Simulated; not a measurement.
# BaTm2CuO5, PBEsol: a self-consistent calculation at fixed positions

Program: an electronic-structure code (development build), plane waves with its own PAW datasets. The cell is a known structure type with other elements put in, at an estimated volume. It was generated, and needn't be a real material.

## Input

Lengths are in Å, energies in eV and positions fractional. Keys for the starting density, mixing and convergence are left out.

```yaml
crystal:
  lattice:
    - [0.0, 5.82460666, 0.0]
    - [3.81890676, 0.0, 0.0]
    - [1.90945338, 2.91230282, -5.72422715]
  atoms:
    - { symbol: Ba, position: [0.5, 0.5, 0.0] }
    - { symbol: Tm, position: [0.2033, 0.7033, 0.5934] }
    - { symbol: Tm, position: [0.7967, 0.2967, 0.4066] }
    - { symbol: Cu, position: [0.0, 0.0, 0.0] }
    - { symbol: O, position: [0.3898, 0.1499, 0.7002] }
    - { symbol: O, position: [0.91, 0.1499, 0.7002] }
    - { symbol: O, position: [0.6102, 0.8501, 0.2998] }
    - { symbol: O, position: [0.09, 0.8501, 0.2998] }
    - { symbol: O, position: [0.0, 0.5, 0.0] }
kpoints:
  mp_grid: { grid: [4, 5, 3], shift: [0.0, 0.5, 0.0] }
magnetization:
  spin_polarized: false
scf:
  occupations: { method: fermi_dirac }
  lower_state_search: "off"
hamiltonian:
  pseudopotentials: { kind: paw }
  xc: pbesol
basis:
  ecutwfc: 420
```

## Result

- Free energy: -40855.4230 eV per cell, -4539.4914 eV per atom (its zero depends on the PAW datasets)
- Energy extrapolated to zero smearing: -40854.9515 eV per cell
- Valence electrons: 105
- k-points at the start of the run: 31
- Spin: not polarised

Electrons near each atom are the smooth valence density's integral over a sphere (radii in Å: Ba 1.40, Tm 1.40, Cu 1.40, O 0.95). The spheres may overlap, only waves up to 11 Å⁻¹ are summed, and the values aren't ionic charges.

| Atom | Electrons |
|---|---|
| Ba 1 | 7.36 |
| Tm 2 | 20.94 |
| Tm 3 | 20.94 |
| Cu 4 | 18.97 |
| O 5 | 5.59 |
| O 6 | 5.59 |
| O 7 | 5.59 |
| O 8 | 5.59 |
| O 9 | 5.69 |

Long-wave Fourier components of the smooth valence density, as the integral over the cell of the density times exp(-iG·r), in electrons:

| h k l | d, Å | Re | Im |
|---|---|---|---|
| 0 0 1 | 5.724 | -10.4 | 0.00 |
| 1 0 0 | 5.191 | 28.2 | 0.00 |
| 1 0 1 | 5.191 | 28.2 | 0.00 |
| 0 1 0 | 3.623 | 7.76 | 0.00 |
| 0 1 1 | 3.623 | 7.76 | 0.00 |
| 1 1 1 | 3.194 | -17.5 | 0.00 |
| 1 -1 0 | 3.194 | -17.5 | 0.00 |
| 1 0 2 | 3.192 | -10.6 | 0.00 |
| 1 0 -1 | 3.192 | -10.6 | 0.00 |
| 2 0 1 | 2.912 | 35.1 | 0.00 |
| 0 0 2 | 2.862 | 19.2 | 0.00 |
| 1 1 0 | 2.789 | 37.4 | 0.00 |
| 1 1 2 | 2.789 | 37.4 | 0.00 |
| 1 -1 1 | 2.789 | 37.4 | 0.00 |

This state isn't known to be the ground state. Spin polarisation was switched off, and a magnetic state may lie much lower.
